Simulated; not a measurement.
# PdF4K2, PBE: a self-consistent calculation at fixed positions

Program: an electronic-structure code (development build), plane waves with its own PAW datasets. The cell is a known structure type with other elements put in, then strained and with its atoms displaced. It was generated, and needn't be a real material.

## Input

Lengths are in Å, energies in eV and positions fractional. Keys for the starting density, mixing and convergence are left out.

```yaml
crystal:
  lattice:
    - [6.203557, -0.102418, 0.018656]
    - [-0.102418, 5.932835, 0.072539]
    - [0.01085, 0.042186, 3.568089]
  atoms:
    - { symbol: Pd, position: [0.97541, 0.011964, 0.983586] }
    - { symbol: F, position: [0.237141, 0.237676, 0.993258] }
    - { symbol: F, position: [0.757464, 0.225742, 0.00183] }
    - { symbol: F, position: [0.759503, 0.768264, 0.981368] }
    - { symbol: F, position: [0.247182, 0.771766, 0.008381] }
    - { symbol: K, position: [0.502595, 0.999217, 0.495091] }
    - { symbol: K, position: [0.993387, 0.506223, 0.512634] }
kpoints:
  mp_grid: { grid: [3, 3, 5], shift: [0.5, 0.5, 0.5] }
magnetization:
  spin_polarized: false
scf:
  occupations: { method: fermi_dirac }
  lower_state_search: "off"
hamiltonian:
  pseudopotentials: { kind: paw }
  xc: pbe
basis:
  ecutwfc: 420
```

## Result

- Free energy: -13285.4522 eV per cell, -1897.9217 eV per atom (its zero depends on the PAW datasets)
- Energy extrapolated to zero smearing: -13285.4516 eV per cell
- Valence electrons: 64
- k-points at the start of the run: 23
- Spin: not polarised

Electrons near each atom are the smooth valence density's integral over a sphere (radii in Å: Pd 1.40, F 0.96, K 1.40). The spheres may overlap, only waves up to 11 Å⁻¹ are summed, and the values aren't ionic charges.

| Atom | Electrons |
|---|---|
| Pd 1 | 17.47 |
| F 2 | 6.65 |
| F 3 | 6.72 |
| F 4 | 6.69 |
| F 5 | 6.63 |
| K 6 | 7.85 |
| K 7 | 7.83 |

Long-wave Fourier components of the smooth valence density, as its integral over the cell times exp(-iG·r), in electrons:

| h k l | d, Å | Re | Im |
|---|---|---|---|
| 1 0 0 | 6.201 | 17.1 | 2.79 |
| 0 1 0 | 5.929 | 18.9 | -0.83 |
| 1 -1 0 | 4.360 | 1.06 | 3.54 |
| 1 1 0 | 4.215 | 1.30 | 1.19 |
| 0 0 1 | 3.567 | 24.9 | 2.17 |
| 1 0 1 | 3.101 | 11.8 | 3.24 |
| 2 0 0 | 3.100 | -0.50 | 4.00 |
| 0 1 1 | 3.090 | 14.1 | -0.46 |
| 1 0 -1 | 3.083 | 13.4 | -0.39 |
| 0 1 -1 | 3.025 | 14.1 | -1.76 |
| 0 2 0 | 2.965 | 0.22 | -1.84 |
| 2 -1 0 | 2.787 | 8.52 | 3.47 |
| 1 -1 -1 | 2.779 | 20.2 | 1.23 |
| 1 1 1 | 2.752 | 19.8 | 0.53 |

This state isn't known to be the ground state.
